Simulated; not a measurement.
# Ge4F8, PBE: a self-consistent calculation at fixed positions

Program: an electronic-structure code (development build), plane waves with its own PAW datasets. The cell is strained, with displaced atoms. It was generated, and needn't be a real material.

## Input

Lengths are in Å, energies in eV and positions fractional. Keys for the starting density, mixing and convergence are left out.

```yaml
crystal:
  lattice:
    - [4.524432, 0.009594, 0.019641]
    - [0.010569, 4.966279, 0.001297]
    - [0.034869, 0.00209, 8.020161]
  atoms:
    - { symbol: Ge, position: [0.238584, 0.012988, 0.130271] }
    - { symbol: Ge, position: [0.248056, 0.008926, 0.638283] }
    - { symbol: Ge, position: [0.730967, 0.47088, 0.838214] }
    - { symbol: Ge, position: [0.796661, 0.502796, 0.38716] }
    - { symbol: F, position: [0.98317, 0.066001, 0.968639] }
    - { symbol: F, position: [0.543128, 0.877659, 0.475681] }
    - { symbol: F, position: [0.456997, 0.420868, 0.024379] }
    - { symbol: F, position: [0.041457, 0.591586, 0.515994] }
    - { symbol: F, position: [0.058182, 0.22391, 0.288861] }
    - { symbol: F, position: [0.455002, 0.736075, 0.76928] }
    - { symbol: F, position: [0.558928, 0.216584, 0.738009] }
    - { symbol: F, position: [0.953207, 0.764702, 0.241732] }
kpoints:
  mp_grid: { grid: [4, 4, 3], shift: [0.5, 0.5, 0.0] }
magnetization:
  spin_polarized: false
scf:
  occupations: { method: fermi_dirac }
  lower_state_search: "off"
hamiltonian:
  pseudopotentials: { kind: paw }
  xc: pbe
basis:
  ecutwfc: 420
```

## Result

- Free energy: -23646.8706 eV per cell, -1970.5725 eV per atom (its zero depends on the PAW datasets)
- Energy extrapolated to zero smearing: -23646.8706 eV per cell
- Valence electrons: 112
- k-points at the start of the run: 24
- Spin: not polarised

Electrons near each atom are the smooth valence density's integral over a sphere (radii in Å: Ge 1.40, F 0.96). The spheres may overlap, only waves up to 11 Å⁻¹ are summed, and the values aren't ionic charges.

| Atom | Electrons |
|---|---|
| Ge 1 | 13.56 |
| Ge 2 | 12.92 |
| Ge 3 | 13.73 |
| Ge 4 | 14.34 |
| F 5 | 6.75 |
| F 6 | 6.70 |
| F 7 | 6.69 |
| F 8 | 6.90 |
| F 9 | 6.79 |
| F 10 | 6.76 |
| F 11 | 6.86 |
| F 12 | 6.76 |

Long-wave Fourier components of the smooth valence density, as its integral over the cell times exp(-iG·r), in electrons:

| h k l | d, Å | Re | Im |
|---|---|---|---|
| 0 0 1 | 8.020 | -3.53 | 2.92 |
| 0 1 0 | 4.966 | 1.96 | -0.98 |
| 1 0 0 | 4.524 | 2.96 | -1.28 |
| 0 1 1 | 4.223 | 5.78 | -13.1 |
| 0 1 -1 | 4.221 | 1.53 | -9.53 |
| 0 0 2 | 4.010 | -5.74 | 2.91 |
| 1 0 1 | 3.955 | -6.66 | -25.8 |
| 1 0 -1 | 3.926 | -1.02 | 18.8 |
| 1 1 0 | 3.352 | 0.80 | -35.3 |
| 1 -1 0 | 3.337 | 1.77 | -34.4 |
| 0 1 2 | 3.121 | -1.45 | -29.6 |
| 0 1 -2 | 3.119 | -2.82 | 34.2 |
| 1 1 1 | 3.100 | 23.8 | 12.8 |
| 1 -1 1 | 3.088 | 20.9 | -8.40 |

This state isn't known to be the ground state.
